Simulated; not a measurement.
# Ni4NdIn, HSE06: a self-consistent calculation at fixed positions

Program: an electronic-structure code (development build), plane waves with its own PAW datasets. The cell is a known structure type with other elements put in, at an estimated volume. It was generated, and needn't be a real material.

## Input

Lengths are in Å, energies in eV and positions fractional. Keys for the starting density, mixing and convergence are left out.

```yaml
crystal:
  lattice:
    - [0.0, 3.785663, 3.785663]
    - [3.785663, 0.0, 3.785663]
    - [3.785663, 3.785663, 0.0]
  atoms:
    - { symbol: Ni, position: [0.625, 0.625, 0.625] }
    - { symbol: Ni, position: [0.125, 0.625, 0.625] }
    - { symbol: Ni, position: [0.625, 0.625, 0.125] }
    - { symbol: Ni, position: [0.625, 0.125, 0.625] }
    - { symbol: Nd, position: [0.0, 0.0, 0.0] }
    - { symbol: In, position: [0.25, 0.25, 0.25] }
kpoints:
  mp_grid: { grid: [3, 3, 3], shift: [0, 0, 0] }
magnetization:
  spin_polarized: false
scf:
  occupations: { method: fermi_dirac, width: 0.0482 }
hamiltonian:
  pseudopotentials: { kind: paw }
  xc: hse06
basis:
  ecutwfc: 420
```

## Result

The hybrid ran on the mesh above. Its free energy and density were then corrected to a 4×4×4 mesh, by adding the change that a PBE run showed between the two meshes.

- Free energy: -36282.7372 eV per cell, -6047.1229 eV per atom (its zero depends on the PAW datasets)
- Valence electrons: 99
- Spin: not polarised

Electrons near each atom are the smooth valence density's integral over a sphere (radii in Å: Ni 1.38, Nd 1.40, In 1.40). The spheres may overlap, only waves up to 11 Å⁻¹ are summed, and the values aren't ionic charges.

| Atom | Electrons |
|---|---|
| Ni 1 | 17.44 |
| Ni 2 | 17.44 |
| Ni 3 | 17.44 |
| Ni 4 | 17.45 |
| Nd 5 | 11.62 |
| In 6 | 11.50 |

Long-wave Fourier components of the smooth valence density, as its integral over the cell times exp(-iG·r), in electrons:

| h k l | d, Å | Re | Im |
|---|---|---|---|
| 0 0 1 | 4.371 | -12.8 | 12.5 |
| 0 1 0 | 4.371 | -12.8 | 12.5 |
| 1 0 0 | 4.371 | -12.8 | 12.5 |
| 1 1 1 | 4.371 | -12.8 | -12.5 |
| 0 1 1 | 3.786 | -0.67 | 0.01 |
| 1 0 1 | 3.786 | -0.67 | -0.01 |
| 1 1 0 | 3.786 | -0.67 | 0.01 |
| 0 1 -1 | 2.677 | 12.3 | 0.00 |
| 1 0 -1 | 2.677 | 12.3 | 0.00 |
| 1 1 2 | 2.677 | 12.3 | 0.00 |
| 1 2 1 | 2.677 | 12.3 | 0.00 |
| 1 -1 0 | 2.677 | 12.3 | 0.00 |
| 2 1 1 | 2.677 | 12.3 | 0.00 |
| 0 1 2 | 2.283 | 20.8 | 22.1 |

This state isn't known to be the ground state.
